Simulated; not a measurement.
# Ni2F4, r2SCAN: a self-consistent calculation at fixed positions

Program: an electronic-structure code (development build), plane waves with its own PAW datasets. The cell is a known structure type with other elements put in, at an estimated volume. It was generated, and needn't be a real material.

## Input

Lengths are in Å, energies in eV and positions fractional. Keys for the starting density, mixing and convergence are left out.

```yaml
crystal:
  lattice:
    - [4.6951195, 0.0, 0.0]
    - [0.0, 4.6951195, 0.0]
    - [0.0, 0.0, 3.08634468]
  atoms:
    - { symbol: Ni, position: [0.0, 0.0, 0.0], spin: 2.0 }
    - { symbol: Ni, position: [0.5, 0.5, 0.5], spin: -2.0 }
    - { symbol: F, position: [0.304, 0.304, 0.0] }
    - { symbol: F, position: [0.696, 0.696, 0.0] }
    - { symbol: F, position: [0.804, 0.196, 0.5] }
    - { symbol: F, position: [0.196, 0.804, 0.5] }
kpoints:
  mp_grid: { grid: [4, 4, 6], shift: [0.5, 0.5, 0.0] }
magnetization:
  spin_polarized: true
scf:
  occupations: { method: fermi_dirac, width: 0.0229 }
hamiltonian:
  pseudopotentials: { kind: paw }
  xc: r2scan
basis:
  ecutwfc: 500
```

## Result

- Free energy: -14931.5187 eV per cell, -2488.5864 eV per atom (its zero depends on the PAW datasets)
- Energy extrapolated to zero smearing: -14931.5187 eV per cell
- Valence electrons: 64
- k-points at the start of the run: 24
- Spin: collinear
- Total spin moment of the cell: about 0.0 μB

Electrons near each atom are the smooth valence density's integral over a sphere (radii in Å: Ni 1.38, F 0.96). The spheres may overlap, only waves up to 11 Å⁻¹ are summed, and the values aren't ionic charges. The spin moments are the program's own, from other spheres that don't overlap.

| Atom | Electrons | Spin moment, μB |
|---|---|---|
| Ni 1 | 17.55 | 1.71 |
| Ni 2 | 17.55 | -1.71 |
| F 3 | 6.76 | -0.04 |
| F 4 | 6.76 | -0.04 |
| F 5 | 6.76 | 0.04 |
| F 6 | 6.76 | 0.04 |

Long-wave Fourier components of the smooth valence density, as its integral over the cell times exp(-iG·r), in electrons:

| h k l | d, Å | Re | Im |
|---|---|---|---|
| 1 1 0 | 3.320 | 30.4 | 0.00 |
| 1 -1 0 | 3.320 | 30.4 | 0.00 |
| 0 1 1 | 2.579 | 18.2 | 0.00 |
| 0 1 -1 | 2.579 | 18.2 | 0.00 |
| 1 0 1 | 2.579 | 18.2 | 0.00 |
| 1 0 -1 | 2.579 | 18.2 | 0.00 |
| 0 2 0 | 2.348 | 9.12 | 0.00 |
| 2 0 0 | 2.348 | 9.12 | 0.00 |
| 1 1 1 | 2.260 | -16.0 | 0.00 |
| 1 1 -1 | 2.260 | -16.0 | 0.00 |
| 1 -1 1 | 2.260 | 16.0 | 0.00 |
| 1 -1 -1 | 2.260 | 16.0 | 0.00 |
| 1 2 0 | 2.100 | 9.97 | 0.00 |
| 1 -2 0 | 2.100 | -9.97 | 0.00 |

This state isn't known to be the ground state.
